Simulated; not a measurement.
# NdSn3, PBE: a self-consistent calculation at fixed positions

Program: an electronic-structure code (development build), plane waves with its own PAW datasets. The cell is strained, with displaced atoms. It was generated, and needn't be a real material.

## Input

Lengths are in Å, energies in eV and positions fractional. Keys for the starting density, mixing and convergence are left out.

```yaml
crystal:
  lattice:
    - [4.562267, -0.023861, -0.038179]
    - [-0.023861, 4.606876, 0.019378]
    - [-0.038179, 0.019378, 4.652437]
  atoms:
    - { symbol: Nd, position: [0.002264, 0.085375, 0.072541], spin: 3.0 }
    - { symbol: Sn, position: [0.944265, 0.502662, 0.513869] }
    - { symbol: Sn, position: [0.49082, 0.999055, 0.507697] }
    - { symbol: Sn, position: [0.511406, 0.526968, 0.027298] }
kpoints:
  mp_grid: { grid: [4, 4, 4], shift: [0.0, 0.0, 0.0] }
magnetization:
  spin_polarized: true
scf:
  occupations: { method: gaussian, width: 0.1535 }
hamiltonian:
  pseudopotentials: { kind: paw }
  xc: pbe
basis:
  ecutwfc: 420
```

## Result

- Free energy: -25404.7866 eV per cell, -6351.1966 eV per atom (its zero depends on the PAW datasets)
- Energy extrapolated to zero smearing: -25404.7597 eV per cell
- Valence electrons: 56
- k-points at the start of the run: 36
- Spin: collinear
- Total spin moment of the cell: about 3.5 μB

Electrons near each atom are the smooth valence density's integral over a sphere (radii in Å: Nd 1.40, Sn 1.40). The spheres may overlap, only waves up to 11 Å⁻¹ are summed, and the values aren't ionic charges. The spin moments are the program's own, from other spheres that don't overlap.

| Atom | Electrons | Spin moment, μB |
|---|---|---|
| Nd 1 | 11.76 | 3.25 |
| Sn 2 | 12.35 | 0.01 |
| Sn 3 | 12.31 | 0.01 |
| Sn 4 | 12.32 | 0.01 |

Long-wave Fourier components of the smooth valence density, as the integral over the cell of the density times exp(-iG·r), in electrons:

| h k l | d, Å | Re | Im |
|---|---|---|---|
| 0 0 1 | 4.652 | -2.07 | -4.77 |
| 0 1 0 | 4.607 | -2.20 | -3.01 |
| 1 0 0 | 4.562 | -1.58 | 3.67 |
| 0 1 1 | 3.287 | -4.42 | -3.76 |
| 1 0 -1 | 3.284 | -1.39 | -0.50 |
| 0 1 -1 | 3.260 | -1.53 | -0.46 |
| 1 -1 0 | 3.258 | -1.95 | 0.92 |
| 1 0 1 | 3.230 | -1.76 | -3.35 |
| 1 1 0 | 3.225 | -2.35 | -9.22 |
| 1 -1 -1 | 2.691 | 24.1 | 10.6 |
| 1 1 -1 | 2.658 | 26.6 | 2.76 |
| 1 -1 1 | 2.647 | 26.9 | 1.86 |
| 1 1 1 | 2.643 | 23.7 | -5.66 |
| 0 0 2 | 2.326 | 21.1 | -7.31 |

This state isn't known to be the ground state. An open f shell has many self-consistent states, and a run often ends in a higher one.
